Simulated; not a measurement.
# As2Mg2Na2, a composed functional: a self-consistent calculation at fixed positions

Program: an electronic-structure code (development build), plane waves with its own PAW datasets. The cell is strained, with displaced atoms. It was generated, and needn't be a real material.

## Input

Lengths are in Å, energies in eV and positions fractional. Keys for the starting density, mixing and convergence are left out.

```yaml
crystal:
  lattice:
    - [4.369786, 0.048229, -0.01594]
    - [0.048229, 4.489588, 0.000569]
    - [-0.02573, 0.000918, 7.238101]
  atoms:
    - { symbol: As, position: [0.258094, 0.203779, 0.222247] }
    - { symbol: As, position: [0.723477, 0.749598, 0.827113] }
    - { symbol: Mg, position: [0.744745, 0.213708, 0.966055] }
    - { symbol: Mg, position: [0.229329, 0.717661, 0.998417] }
    - { symbol: Na, position: [0.297466, 0.284258, 0.618153] }
    - { symbol: Na, position: [0.725891, 0.823096, 0.372482] }
kpoints:
  mp_grid: { grid: [4, 4, 3], shift: [0.0, 0.0, 0.5] }
magnetization:
  spin_polarized: false
scf:
  occupations: { method: fermi_dirac }
  lower_state_search: "off"
hamiltonian:
  pseudopotentials: { kind: paw }
  xc: { exchange: r2scan, correlation: pbe }
basis:
  ecutwfc: 500
```

## Result

- Free energy: -16562.3592 eV per cell, -2760.3932 eV per atom (its zero depends on the PAW datasets)
- Energy extrapolated to zero smearing: -16562.3592 eV per cell
- Valence electrons: 68
- k-points at the start of the run: 26
- Spin: not polarised

Electrons near each atom are the smooth valence density's integral over a sphere (radii in Å: As 1.40, Mg 1.40, Na 1.40). The spheres may overlap, only waves up to 11 Å⁻¹ are summed, and the values aren't ionic charges.

| Atom | Electrons |
|---|---|
| As 1 | 14.13 |
| As 2 | 14.38 |
| Mg 3 | 9.11 |
| Mg 4 | 9.07 |
| Na 5 | 8.21 |
| Na 6 | 8.21 |

Long-wave Fourier components of the smooth valence density, as the integral over the cell of the density times exp(-iG·r), in electrons:

| h k l | d, Å | Re | Im |
|---|---|---|---|
| 0 0 1 | 7.238 | 15.2 | 0.15 |
| 0 1 0 | 4.489 | 5.53 | 0.00 |
| 1 0 0 | 4.369 | -5.26 | 0.19 |
| 0 1 1 | 3.815 | -10.9 | -1.91 |
| 0 1 -1 | 3.814 | 10.2 | 10.8 |
| 1 0 -1 | 3.752 | 15.4 | 5.16 |
| 1 0 1 | 3.728 | -11.3 | 1.50 |
| 0 0 2 | 3.619 | -2.23 | 8.82 |
| 1 1 0 | 3.166 | -19.1 | 5.38 |
| 1 -1 0 | 3.097 | 18.0 | 3.46 |
| 1 1 -1 | 2.905 | 17.5 | -3.81 |
| 1 1 1 | 2.895 | 13.5 | 2.01 |
| 1 -1 -1 | 2.853 | -14.1 | 1.23 |
| 1 -1 1 | 2.842 | -17.8 | -1.63 |

This state isn't known to be the ground state.
